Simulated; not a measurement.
# O4AlRb2, PBE: a self-consistent calculation at fixed positions

Program: an electronic-structure code (development build), plane waves with its own PAW datasets. The cell is a crystal's, with a point defect. It was generated, and needn't be a real material.

## Input

Lengths are in Å, energies in eV and positions fractional. Keys for the starting density, mixing and convergence are left out.

```yaml
crystal:
  lattice:
    - [0.081335, 3.93899, 3.996585]
    - [3.984516, 0.045483, 4.032437]
    - [3.939444, 3.929771, 0.090554]
  atoms:
    - { symbol: O, position: [0.119268, 0.126606, 0.125513] }
    - { symbol: O, position: [0.620268, 0.129636, 0.125224] }
    - { symbol: O, position: [0.126757, 0.124344, 0.627053] }
    - { symbol: O, position: [0.120982, 0.623416, 0.131818] }
    - { symbol: Al, position: [0.246801, 0.251591, 0.248807] }
    - { symbol: Rb, position: [0.493405, 0.502697, 0.501913] }
    - { symbol: Rb, position: [0.747235, 0.747532, 0.75224] }
kpoints:
  mp_grid: { grid: [4, 4, 4], shift: [0.5, 0.0, 0.5] }
magnetization:
  spin_polarized: false
scf:
  occupations: { method: fermi_dirac }
  lower_state_search: "off"
hamiltonian:
  pseudopotentials: { kind: paw }
  xc: pbe
basis:
  ecutwfc: 420
```

## Result

- Free energy: -9338.5860 eV per cell, -1334.0837 eV per atom (its zero depends on the PAW datasets)
- Energy extrapolated to zero smearing: -9338.4085 eV per cell
- Valence electrons: 45
- k-points at the start of the run: 32
- Spin: not polarised

Electrons near each atom are the smooth valence density's integral over a sphere (radii in Å: O 0.95, Al 1.40, Rb 1.40). The spheres may overlap, only waves up to 11 Å⁻¹ are summed, and the values aren't ionic charges.

| Atom | Electrons |
|---|---|
| O 1 | 5.50 |
| O 2 | 5.51 |
| O 3 | 5.50 |
| O 4 | 5.51 |
| Al 5 | 5.34 |
| Rb 6 | 7.47 |
| Rb 7 | 7.46 |

Long-wave Fourier components of the smooth valence density, as its integral over the cell times exp(-iG·r), in electrons:

| h k l | d, Å | Re | Im |
|---|---|---|---|
| 1 1 1 | 4.625 | 1.86 | 2.60 |
| 0 1 0 | 4.555 | 1.32 | -2.94 |
| 1 0 0 | 4.500 | 1.64 | -3.06 |
| 0 0 1 | 4.487 | 1.61 | -2.95 |
| 1 1 0 | 3.967 | -1.13 | -0.05 |
| 0 1 1 | 3.920 | -1.04 | -0.17 |
| 1 0 1 | 3.911 | -0.97 | 0.10 |
| 1 2 1 | 2.834 | 8.13 | -0.15 |
| 2 1 1 | 2.804 | 7.98 | -0.09 |
| 1 1 2 | 2.781 | 7.86 | -0.15 |
| 0 1 -1 | 2.767 | 7.81 | -0.35 |
| 1 -1 0 | 2.756 | 7.73 | 0.05 |
| 1 0 -1 | 2.745 | 7.70 | 0.63 |
| 2 2 1 | 2.419 | -8.65 | 7.66 |

This state isn't known to be the ground state.
